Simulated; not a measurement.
# VSbO4Pt, PBE: a self-consistent calculation at fixed positions

Program: an electronic-structure code (development build), plane waves with its own PAW datasets. The cell is a crystal's, with a point defect. It was generated, and needn't be a real material.

## Input

Lengths are in Å, energies in eV and positions fractional. Keys for the starting density, mixing and convergence are left out.

```yaml
crystal:
  lattice:
    - [-2.764914, 2.764396, 3.715708]
    - [2.735629, -2.682715, 3.63382]
    - [2.744196, 2.661997, -3.655431]
  atoms:
    - { symbol: V, position: [0.98964, 0.981597, 0.989597] }
    - { symbol: Sb, position: [0.196726, 0.720551, 0.454741] }
    - { symbol: O, position: [0.397421, 0.359124, 0.553573] }
    - { symbol: O, position: [0.681923, 0.16455, 0.046037] }
    - { symbol: O, position: [0.860623, 0.842709, 0.487815] }
    - { symbol: O, position: [0.071417, 0.618645, 0.92037] }
    - { symbol: Pt, position: [0.379913, 0.329385, 0.93212] }
kpoints:
  mp_grid: { grid: [4, 4, 5], shift: [0.0, 0.0, 0.5] }
magnetization:
  spin_polarized: false
scf:
  occupations: { method: fermi_dirac }
  lower_state_search: "off"
hamiltonian:
  pseudopotentials: { kind: paw }
  xc: pbe
basis:
  ecutwfc: 420
```

## Result

- Free energy: -24183.8536 eV per cell, -3454.8362 eV per atom (its zero depends on the PAW datasets)
- Energy extrapolated to zero smearing: -24183.7774 eV per cell
- Valence electrons: 70
- k-points at the start of the run: 42
- Spin: not polarised

Electrons near each atom are the smooth valence density's integral over a sphere (radii in Å: V 1.40, Sb 1.40, O 0.95, Pt 1.40). The spheres may overlap, only waves up to 11 Å⁻¹ are summed, and the values aren't ionic charges.

| Atom | Electrons |
|---|---|
| V 1 | 12.16 |
| Sb 2 | 13.01 |
| O 3 | 5.47 |
| O 4 | 5.64 |
| O 5 | 5.56 |
| O 6 | 5.55 |
| Pt 7 | 17.07 |

Long-wave Fourier components of the smooth valence density, as its integral over the cell times exp(-iG·r), in electrons:

| h k l | d, Å | Re | Im |
|---|---|---|---|
| 1 0 0 | 4.412 | 5.27 | -16.0 |
| 1 0 -1 | 4.409 | -4.73 | 6.79 |
| 0 1 0 | 4.376 | -0.21 | -0.81 |
| 0 1 -1 | 4.319 | -1.34 | -16.6 |
| 1 -1 0 | 3.870 | 11.7 | -8.81 |
| 0 0 1 | 3.841 | 10.6 | 5.31 |
| 1 1 -1 | 3.674 | 5.99 | 11.1 |
| 1 -1 -1 | 2.740 | 6.44 | -8.22 |
| 1 -1 1 | 2.713 | 10.6 | 5.64 |
| 2 0 -1 | 2.693 | 19.2 | -3.96 |
| 1 1 0 | 2.669 | 11.7 | 29.4 |
| 1 1 -2 | 2.642 | 20.2 | 22.4 |
| 0 2 -1 | 2.636 | 14.6 | -3.68 |
| 2 -1 -1 | 2.339 | -1.33 | -8.03 |

This state isn't known to be the ground state.
